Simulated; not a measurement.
# GaSiMn3Dy3, r2SCAN: a self-consistent calculation at fixed positions

Program: an electronic-structure code (development build), plane waves with its own PAW datasets. The cell is a crystal's, with a point defect. It was generated, and needn't be a real material.

## Input

Lengths are in Å, energies in eV and positions fractional. Keys for the starting density, mixing and convergence are left out.

```yaml
crystal:
  lattice:
    - [6.987349, 0.156666, -0.337411]
    - [-3.357998, 6.123608, 0.076999]
    - [-0.205991, -0.064648, 4.31344]
  atoms:
    - { symbol: Ga, position: [0.681128, 0.323338, 0.995143] }
    - { symbol: Si, position: [0.991704, 0.970787, 0.484248] }
    - { symbol: Mn, position: [0.286675, 0.04993, 0.997168] }
    - { symbol: Mn, position: [0.747772, 0.725817, 0.979914] }
    - { symbol: Mn, position: [0.996856, 0.237352, 0.02279] }
    - { symbol: Dy, position: [0.575702, 0.00689, 0.507663] }
    - { symbol: Dy, position: [0.445948, 0.450548, 0.488467] }
    - { symbol: Dy, position: [0.009934, 0.557776, 0.504534] }
kpoints:
  mp_grid: { grid: [3, 3, 4], shift: [0.0, 0.0, 0.0] }
magnetization:
  spin_polarized: false
scf:
  occupations: { method: fermi_dirac }
  lower_state_search: standard
hamiltonian:
  pseudopotentials: { kind: paw }
  xc: r2scan
basis:
  ecutwfc: 500
```

## Result

- Free energy: -47975.7147 eV per cell, -5996.9643 eV per atom (its zero depends on the PAW datasets)
- Energy extrapolated to zero smearing: -47975.1174 eV per cell
- Valence electrons: 122
- k-points at the start of the run: 19
- Spin: not polarised

Electrons near each atom are the smooth valence density's integral over a sphere (radii in Å: Ga 1.40, Si 1.40, Mn 1.40, Dy 1.40). The spheres may overlap, only waves up to 11 Å⁻¹ are summed, and the values aren't ionic charges.

| Atom | Electrons |
|---|---|
| Ga 1 | 12.34 |
| Si 2 | 3.06 |
| Mn 3 | 14.16 |
| Mn 4 | 14.16 |
| Mn 5 | 14.18 |
| Dy 6 | 17.81 |
| Dy 7 | 17.81 |
| Dy 8 | 17.80 |

Long-wave Fourier components of the smooth valence density, as its integral over the cell times exp(-iG·r), in electrons:

| h k l | d, Å | Re | Im |
|---|---|---|---|
| 0 1 0 | 6.196 | -5.84 | -14.3 |
| 1 0 0 | 6.180 | -6.21 | 12.7 |
| 1 -1 0 | 5.961 | -4.03 | -8.76 |
| 0 0 1 | 4.297 | -0.66 | 0.18 |
| 1 0 -1 | 3.701 | 16.7 | 9.87 |
| 1 1 0 | 3.619 | -18.6 | -1.63 |
| 1 -1 -1 | 3.605 | 15.0 | -10.3 |
| 0 1 -1 | 3.576 | 19.6 | -13.7 |
| 0 1 1 | 3.488 | 13.1 | -11.9 |
| 1 -2 0 | 3.488 | -14.3 | -4.65 |
| 2 -1 0 | 3.479 | -16.2 | 2.45 |
| 1 -1 1 | 3.378 | 18.8 | -11.9 |
| 1 0 1 | 3.377 | 11.9 | 6.95 |
| 0 2 0 | 3.098 | 16.4 | -5.56 |

This state isn't known to be the ground state.
